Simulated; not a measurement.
# Ir2Fe2Li2, PBE0: a self-consistent calculation at fixed positions

Program: an electronic-structure code (development build), plane waves with its own PAW datasets. The cell is a known structure type with other elements put in, at an estimated volume. It was generated, and needn't be a real material.

## Input

Lengths are in Å, energies in eV and positions fractional. Keys for the starting density, mixing and convergence are left out.

```yaml
crystal:
  lattice:
    - [3.537771, 0.0, 0.0]
    - [0.0, 3.537771, 0.0]
    - [0.0, 0.0, 5.929555]
  atoms:
    - { symbol: Ir, position: [0.25, 0.25, 0.23626] }
    - { symbol: Ir, position: [0.75, 0.75, 0.76374] }
    - { symbol: Fe, position: [0.75, 0.25, 0.0] }
    - { symbol: Fe, position: [0.25, 0.75, 0.0] }
    - { symbol: Li, position: [0.25, 0.25, 0.655] }
    - { symbol: Li, position: [0.75, 0.75, 0.345] }
kpoints:
  mp_grid: { grid: [4, 4, 2], shift: [0, 0, 0] }
magnetization:
  spin_polarized: false
scf:
  occupations: { method: fermi_dirac }
hamiltonian:
  pseudopotentials: { kind: paw }
  xc: pbe0
basis:
  ecutwfc: 420
```

## Result

The hybrid ran on the mesh above. Its free energy and density were then corrected to a 5×5×3 mesh, by adding the change that a PBE run showed between the two meshes.

- Free energy: -33228.7741 eV per cell, -5538.1290 eV per atom (its zero depends on the PAW datasets)
- Valence electrons: 72
- k-points at the start of the run: 12
- Spin: not polarised

Electrons near each atom are the smooth valence density's integral over a sphere (radii in Å: Ir 1.40, Fe 1.40, Li 1.40). The spheres may overlap, only waves up to 11 Å⁻¹ are summed, and the values aren't ionic charges.

| Atom | Electrons |
|---|---|
| Ir 1 | 16.46 |
| Ir 2 | 16.46 |
| Fe 3 | 17.05 |
| Fe 4 | 17.05 |
| Li 5 | 3.37 |
| Li 6 | 3.37 |

Long-wave Fourier components of the smooth valence density, as its integral over the cell times exp(-iG·r), in electrons:

| h k l | d, Å | Re | Im |
|---|---|---|---|
| 0 0 1 | 5.930 | 28.7 | 0.00 |
| 0 1 1 | 3.038 | -16.9 | 0.00 |
| 0 1 -1 | 3.038 | 16.9 | 0.00 |
| 1 0 1 | 3.038 | -16.9 | 0.00 |
| 1 0 -1 | 3.038 | 16.9 | 0.00 |
| 0 0 2 | 2.965 | 2.06 | 0.00 |
| 1 1 0 | 2.502 | 0.80 | 0.00 |
| 1 -1 0 | 2.502 | -0.80 | 0.00 |
| 1 1 1 | 2.305 | 19.6 | 0.00 |
| 1 1 -1 | 2.305 | 19.6 | 0.00 |
| 1 -1 1 | 2.305 | -19.6 | 0.00 |
| 1 -1 -1 | 2.305 | -19.6 | 0.00 |
| 0 1 2 | 2.272 | -5.64 | 0.00 |
| 0 1 -2 | 2.272 | 5.64 | 0.00 |

This state isn't known to be the ground state.
